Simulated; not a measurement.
# IrN2S6, r2SCAN with spin-orbit coupling: a self-consistent calculation at fixed positions

Program: an electronic-structure code (development build), plane waves with its own PAW datasets. The cell is a known structure type with other elements put in, at an estimated volume. It was generated, and needn't be a real material.

## Input

Lengths are in Å, energies in eV and positions fractional. Keys for the starting density, mixing and convergence are left out.

```yaml
crystal:
  lattice:
    - [3.505175, 6.071139, 0.0]
    - [-3.505175, 6.071139, 0.0]
    - [0.0, 0.0, 5.454437]
  atoms:
    - { symbol: Ir, position: [0.0, 0.0, 0.0] }
    - { symbol: "N", position: [0.6667, 0.6666, 0.703] }
    - { symbol: "N", position: [0.3333, 0.3334, 0.297] }
    - { symbol: S, position: [0.3126, 0.8437, 0.2324] }
    - { symbol: S, position: [0.8437, 0.3126, 0.2324] }
    - { symbol: S, position: [0.8437, 0.8437, 0.2324] }
    - { symbol: S, position: [0.1563, 0.1563, 0.7676] }
    - { symbol: S, position: [0.1563, 0.6874, 0.7676] }
    - { symbol: S, position: [0.6874, 0.1563, 0.7676] }
kpoints:
  mp_grid: { grid: [3, 3, 4], shift: [0.0, 0.0, 0.0] }
magnetization:
  noncollinear: true
  spin_orbit: true
scf:
  occupations: { method: fermi_dirac }
hamiltonian:
  pseudopotentials: { kind: paw_fr }
  xc: r2scan
basis:
  ecutwfc: 500
```

## Result

- Free energy: -18105.0475 eV per cell, -2011.6719 eV per atom (its zero depends on the PAW datasets)
- Energy extrapolated to zero smearing: -18104.7591 eV per cell
- Valence electrons: 63
- k-points at the start of the run: 14
- Spin: spinor wavefunctions, with every site's spin moment under 0.01 μB

Electrons near each atom are the smooth valence density's integral over a sphere (radii in Å: Ir 1.40, N 1.02, S 1.32). The spheres may overlap, only waves up to 11 Å⁻¹ are summed, and the values aren't ionic charges.

| Atom | Electrons |
|---|---|
| Ir 1 | 16.47 |
| N 2 | 4.01 |
| N 3 | 4.01 |
| S 4 | 4.99 |
| S 5 | 4.99 |
| S 6 | 4.99 |
| S 7 | 4.99 |
| S 8 | 4.99 |
| S 9 | 4.99 |

Long-wave Fourier components of the smooth valence density, as its integral over the cell times exp(-iG·r), in electrons:

| h k l | d, Å | Re | Im |
|---|---|---|---|
| 0 1 0 | 6.071 | 17.1 | 0.00 |
| 1 0 0 | 6.071 | 17.1 | 0.00 |
| 1 1 0 | 6.071 | 17.1 | 0.00 |
| 0 0 1 | 5.454 | 14.6 | 0.00 |
| 0 1 1 | 4.057 | 13.0 | 0.00 |
| 0 1 -1 | 4.057 | 15.1 | 0.00 |
| 1 0 1 | 4.057 | 13.0 | 0.00 |
| 1 0 -1 | 4.057 | 15.1 | 0.00 |
| 1 1 1 | 4.057 | 15.1 | 0.00 |
| 1 1 -1 | 4.057 | 13.0 | 0.00 |
| 1 2 0 | 3.505 | 12.3 | 0.00 |
| 1 -1 0 | 3.505 | 12.3 | 0.00 |
| 2 1 0 | 3.505 | 12.3 | 0.00 |
| 0 2 0 | 3.036 | -0.57 | 0.00 |

A later search on this cell and these settings reached a lower state, so the state above isn't the ground state.
